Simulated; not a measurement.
# Pb4Li4K2, HSE06: a self-consistent calculation at fixed positions

Program: an electronic-structure code (development build), plane waves with its own PAW datasets. The cell is a known structure type with other elements put in, then strained and with its atoms displaced. It was generated, and needn't be a real material.

## Input

Lengths are in Å, energies in eV and positions fractional. Keys for the starting density, mixing and convergence are left out.

```yaml
crystal:
  lattice:
    - [4.975068, 0.126045, 0.027394]
    - [0.126045, 4.741951, 0.033806]
    - [0.066349, 0.081879, 12.073188]
  atoms:
    - { symbol: Pb, position: [0.018445, 0.442457, 0.842973] }
    - { symbol: Pb, position: [0.471928, 0.954999, 0.154475] }
    - { symbol: Li, position: [0.055493, 0.972293, 0.018535] }
    - { symbol: Li, position: [0.538293, 0.490847, 0.993762] }
    - { symbol: Li, position: [0.988747, 0.50106, 0.616274] }
    - { symbol: Li, position: [0.48562, 0.004503, 0.374845] }
    - { symbol: K, position: [0.028155, 0.548575, 0.257584] }
    - { symbol: K, position: [0.584022, 0.964135, 0.728435] }
    - { symbol: Pb, position: [0.926834, 0.935466, 0.487698] }
    - { symbol: Pb, position: [0.450807, 0.487706, 0.508197] }
kpoints:
  mp_grid: { grid: [2, 3, 1], shift: [0, 0, 0] }
magnetization:
  spin_polarized: false
scf:
  occupations: { method: fermi_dirac }
hamiltonian:
  pseudopotentials: { kind: paw }
  xc: hse06
basis:
  ecutwfc: 420
```

## Result

The hybrid ran on the mesh above. Its free energy and density were then corrected to a 4×4×2 mesh, by adding the change that a PBE run showed between the two meshes.

- Free energy: -51536.4233 eV per cell, -5153.6423 eV per atom (its zero depends on the PAW datasets)
- Valence electrons: 86
- k-points at the start of the run: 4
- Spin: not polarised

Electrons near each atom are the smooth valence density's integral over a sphere (radii in Å: Pb 1.40, Li 1.40, K 1.40). The spheres may overlap, only waves up to 11 Å⁻¹ are summed, and the values aren't ionic charges.

| Atom | Electrons |
|---|---|
| Pb 1 | 11.99 |
| Pb 2 | 12.05 |
| Li 3 | 2.54 |
| Li 4 | 2.48 |
| Li 5 | 2.86 |
| Li 6 | 2.81 |
| K 7 | 7.87 |
| K 8 | 7.87 |
| Pb 9 | 12.08 |
| Pb 10 | 12.05 |

Long-wave Fourier components of the smooth valence density, as its integral over the cell times exp(-iG·r), in electrons:

| h k l | d, Å | Re | Im |
|---|---|---|---|
| 0 0 1 | 12.072 | -11.8 | -0.63 |
| 0 0 2 | 6.036 | 4.97 | -1.21 |
| 1 0 0 | 4.970 | 0.24 | 0.33 |
| 0 1 0 | 4.737 | -0.41 | 6.38 |
| 1 0 1 | 4.613 | -4.05 | 2.60 |
| 1 0 -1 | 4.579 | 5.62 | -10.1 |
| 0 1 1 | 4.430 | 6.82 | -11.9 |
| 0 1 -1 | 4.389 | -5.63 | 4.54 |
| 0 0 3 | 4.024 | -27.4 | -0.96 |
| 1 0 2 | 3.856 | -2.11 | 16.6 |
| 1 0 -2 | 3.817 | -1.17 | -16.1 |
| 0 1 2 | 3.751 | 4.27 | -12.0 |
| 0 1 -2 | 3.702 | -5.89 | 12.6 |
| 1 1 0 | 3.521 | -13.1 | 7.31 |

This state isn't known to be the ground state.
